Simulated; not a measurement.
# GeLa2, r2SCAN: a self-consistent calculation at fixed positions

Program: an electronic-structure code (development build), plane waves with its own PAW datasets. The system is an isolated atom, molecule or cluster in a periodic box.

## Input

Lengths are in Å, energies in eV and positions fractional. Keys for the starting density, mixing and convergence are left out.

```yaml
crystal:
  lattice:
    - [11.589901, 0.0, 0.0]
    - [0.0, 14.297701, 0.0]
    - [0.0, 0.0, 12.677117]
  atoms:
    - { symbol: Ge, position: [0.442164472, 0.474959468, 0.603701367] }
    - { symbol: La, position: [0.433474313, 0.351379868, 0.396298633] }
    - { symbol: La, position: [0.566525687, 0.648620132, 0.507043335] }
kpoints:
  mp_grid: { grid: [1, 1, 1], shift: [0.0, 0.0, 0.0] }
magnetization:
  spin_polarized: false
scf:
  occupations: { method: fermi_dirac }
  lower_state_search: "off"
hamiltonian:
  pseudopotentials: { kind: paw }
  xc: r2scan
basis:
  ecutwfc: 500
```

## Result

- Free energy: -16824.6644 eV per cell, -5608.2215 eV per atom (its zero depends on the PAW datasets)
- Energy extrapolated to zero smearing: -16824.5007 eV per cell
- Valence electrons: 36
- k-points at the start of the run: 1
- Spin: not polarised

Electrons near each atom are the smooth valence density's integral over a sphere (radii in Å: Ge 1.40, La 1.40). The spheres may overlap, only waves up to 11 Å⁻¹ are summed, and the values aren't ionic charges.

| Atom | Electrons |
|---|---|
| Ge 1 | 12.58 |
| La 2 | 8.09 |
| La 3 | 8.11 |

Long-wave Fourier components of the smooth valence density, as its integral over the cell times exp(-iG·r), in electrons:

| h k l | d, Å | Re | Im |
|---|---|---|---|
| 0 1 0 | 14.298 | -26.2 | -2.22 |
| 0 0 1 | 12.677 | -29.0 | 2.89 |
| 1 0 0 | 11.590 | -31.1 | -4.95 |
| 0 1 1 | 9.486 | 17.5 | -4.79 |
| 0 1 -1 | 9.486 | 24.5 | 5.22 |
| 1 1 0 | 9.003 | 16.2 | 6.77 |
| 1 -1 0 | 9.003 | 29.7 | 2.78 |
| 1 0 1 | 8.554 | 25.8 | 0.19 |
| 1 0 -1 | 8.554 | 24.6 | 6.05 |
| 1 1 1 | 7.340 | -11.4 | 2.26 |
| 1 1 -1 | 7.340 | -14.2 | -9.45 |
| 1 -1 1 | 7.340 | -28.5 | 0.48 |
| 1 -1 -1 | 7.340 | -19.6 | -6.59 |
| 0 2 0 | 7.149 | 7.94 | 4.05 |

This state isn't known to be the ground state.
